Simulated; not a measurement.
# Zr4C2S2, PBE: a self-consistent calculation at fixed positions

Program: an electronic-structure code (development build), plane waves with its own PAW datasets. The cell matches entry 9008972 of the Crystallography Open Database, at 0.997 times its volume per atom.

## Input

Lengths are in Å, energies in eV and positions fractional. Keys for the starting density, mixing and convergence are left out.

```yaml
crystal:
  lattice:
    - [1.696122, 2.937767, 0.0]
    - [-1.696122, 2.937767, 0.0]
    - [0.0, 0.0, 12.096604]
  atoms:
    - { symbol: Zr, position: [0.33333, 0.33334, 0.099] }
    - { symbol: Zr, position: [0.66666, 0.66667, 0.599] }
    - { symbol: Zr, position: [0.33333, 0.33334, 0.401] }
    - { symbol: Zr, position: [0.66667, 0.66667, 0.901] }
    - { symbol: C, position: [0.0, 0.0, 0.0] }
    - { symbol: C, position: [0.0, 0.0, 0.5] }
    - { symbol: S, position: [0.66667, 0.66666, 0.25] }
    - { symbol: S, position: [0.33334, 0.33333, 0.75] }
kpoints:
  mp_grid: { grid: [6, 6, 2], shift: [0.0, 0.0, 0.5] }
magnetization:
  spin_polarized: false
scf:
  occupations: { method: fermi_dirac, width: 0.0371 }
  lower_state_search: "off"
hamiltonian:
  pseudopotentials: { kind: paw }
  xc: pbe
basis:
  ecutwfc: 420
```

## Result

- Free energy: -19052.4149 eV per cell, -2381.5519 eV per atom (its zero depends on the PAW datasets)
- Energy extrapolated to zero smearing: -19052.4091 eV per cell
- Valence electrons: 68
- k-points at the start of the run: 7
- Spin: not polarised

Electrons near each atom are the smooth valence density's integral over a sphere (radii in Å: Zr 1.40, C 1.06, S 1.32). The spheres may overlap, only waves up to 11 Å⁻¹ are summed, and the values aren't ionic charges.

| Atom | Electrons |
|---|---|
| Zr 1 | 10.29 |
| Zr 2 | 10.29 |
| Zr 3 | 10.29 |
| Zr 4 | 10.29 |
| C 5 | 3.92 |
| C 6 | 3.92 |
| S 7 | 5.57 |
| S 8 | 5.57 |

Long-wave Fourier components of the smooth valence density, as its integral over the cell times exp(-iG·r), in electrons:

| h k l | d, Å | Re | Im |
|---|---|---|---|
| 0 0 2 | 6.048 | 10.1 | 0.00 |
| 0 0 4 | 3.024 | -8.53 | 0.00 |
| 0 1 0 | 2.938 | -9.32 | 0.00 |
| 1 0 0 | 2.938 | -9.32 | 0.00 |
| 1 1 0 | 2.938 | -9.32 | 0.00 |
| 0 1 1 | 2.855 | -7.07 | 0.00 |
| 0 1 -1 | 2.855 | 7.07 | 0.00 |
| 1 0 1 | 2.855 | -7.07 | 0.00 |
| 1 0 -1 | 2.855 | 7.07 | 0.00 |
| 1 1 1 | 2.855 | 7.07 | 0.00 |
| 1 1 -1 | 2.855 | -7.07 | 0.00 |
| 1 0 2 | 2.643 | 2.95 | 0.00 |
| 1 0 -2 | 2.643 | 2.95 | 0.00 |
| 0 1 2 | 2.643 | 2.95 | 0.00 |

This state isn't known to be the ground state.
